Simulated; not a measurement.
# Mn4W2Sn2In4Pd2Li2, PBE: a self-consistent calculation at fixed positions

Program: an electronic-structure code (development build), plane waves with its own PAW datasets. The cell is a stack of two films. It was generated, and needn't be a real material.

## Input

Lengths are in Å, energies in eV and positions fractional. Keys for the starting density, mixing and convergence are left out.

```yaml
crystal:
  lattice:
    - [4.531378, -0.043283, -0.005743]
    - [-2.303173, 4.010884, -0.015522]
    - [-0.019416, -0.071808, 15.331564]
  atoms:
    - { symbol: Mn, position: [0.41757, 0.789663, 0.025754] }
    - { symbol: Mn, position: [0.080311, 0.122334, 0.244943] }
    - { symbol: Mn, position: [0.758442, 0.459255, 0.140202] }
    - { symbol: Mn, position: [0.412824, 0.78181, 0.355289] }
    - { symbol: W, position: [0.076089, 0.116865, 0.085549] }
    - { symbol: W, position: [0.738185, 0.448923, 0.305462] }
    - { symbol: Sn, position: [0.412517, 0.781523, 0.195054] }
    - { symbol: Sn, position: [0.090998, 0.120094, 0.415143] }
    - { symbol: In, position: [0.882554, 0.784012, 0.549253] }
    - { symbol: In, position: [0.205364, 0.44625, 0.808513] }
    - { symbol: In, position: [0.556706, 0.12015, 0.679712] }
    - { symbol: In, position: [0.880479, 0.793919, 0.945302] }
    - { symbol: Pd, position: [0.21504, 0.456584, 0.614585] }
    - { symbol: Pd, position: [0.549494, 0.112209, 0.87598] }
    - { symbol: Li, position: [0.552461, 0.123056, 0.477413] }
    - { symbol: Li, position: [0.875286, 0.789641, 0.75016] }
kpoints:
  mp_grid: { grid: [5, 5, 2], shift: [0.5, 0.5, 0.5] }
magnetization:
  spin_polarized: false
scf:
  occupations: { method: fermi_dirac }
  lower_state_search: "off"
hamiltonian:
  pseudopotentials: { kind: paw }
  xc: pbe
basis:
  ecutwfc: 420
```

## Result

- Free energy: -85155.7009 eV per cell, -5322.2313 eV per atom (its zero depends on the PAW datasets)
- Energy extrapolated to zero smearing: -85155.4929 eV per cell
- Valence electrons: 210
- k-points at the start of the run: 25
- Spin: not polarised

Electrons near each atom are the smooth valence density's integral over a sphere (radii in Å: Mn 1.40, W 1.40, Sn 1.40, In 1.40, Pd 1.40, Li 1.40). The spheres may overlap, only waves up to 11 Å⁻¹ are summed, and the values aren't ionic charges.

| Atom | Electrons |
|---|---|
| Mn 1 | 14.60 |
| Mn 2 | 14.79 |
| Mn 3 | 14.59 |
| Mn 4 | 14.69 |
| W 5 | 12.39 |
| W 6 | 12.27 |
| Sn 7 | 12.56 |
| Sn 8 | 12.58 |
| In 9 | 11.63 |
| In 10 | 11.48 |
| In 11 | 11.50 |
| In 12 | 11.78 |
| Pd 13 | 17.28 |
| Pd 14 | 17.30 |
| Li 15 | 3.27 |
| Li 16 | 2.78 |

Long-wave Fourier components of the smooth valence density, as its integral over the cell times exp(-iG·r), in electrons:

| h k l | d, Å | Re | Im |
|---|---|---|---|
| 0 0 1 | 15.331 | 10.7 | -21.7 |
| 0 0 2 | 7.665 | -9.30 | -5.15 |
| 0 0 3 | 5.110 | 6.11 | 14.9 |
| 0 1 0 | 3.989 | 11.5 | 2.01 |
| 1 -1 0 | 3.972 | -3.51 | 13.6 |
| 1 0 0 | 3.908 | -5.27 | -11.7 |
| 0 1 -1 | 3.869 | -1.18 | 10.4 |
| 0 1 1 | 3.851 | 17.7 | 1.60 |
| 1 -1 1 | 3.847 | -14.2 | -16.5 |
| 1 -1 -1 | 3.843 | -7.37 | 4.74 |
| 0 0 4 | 3.833 | -26.1 | -7.65 |
| 1 0 -1 | 3.793 | -13.2 | 16.9 |
| 1 0 1 | 3.781 | -8.56 | 1.84 |
| 0 1 -2 | 3.552 | 12.3 | 2.17 |

This state isn't known to be the ground state.
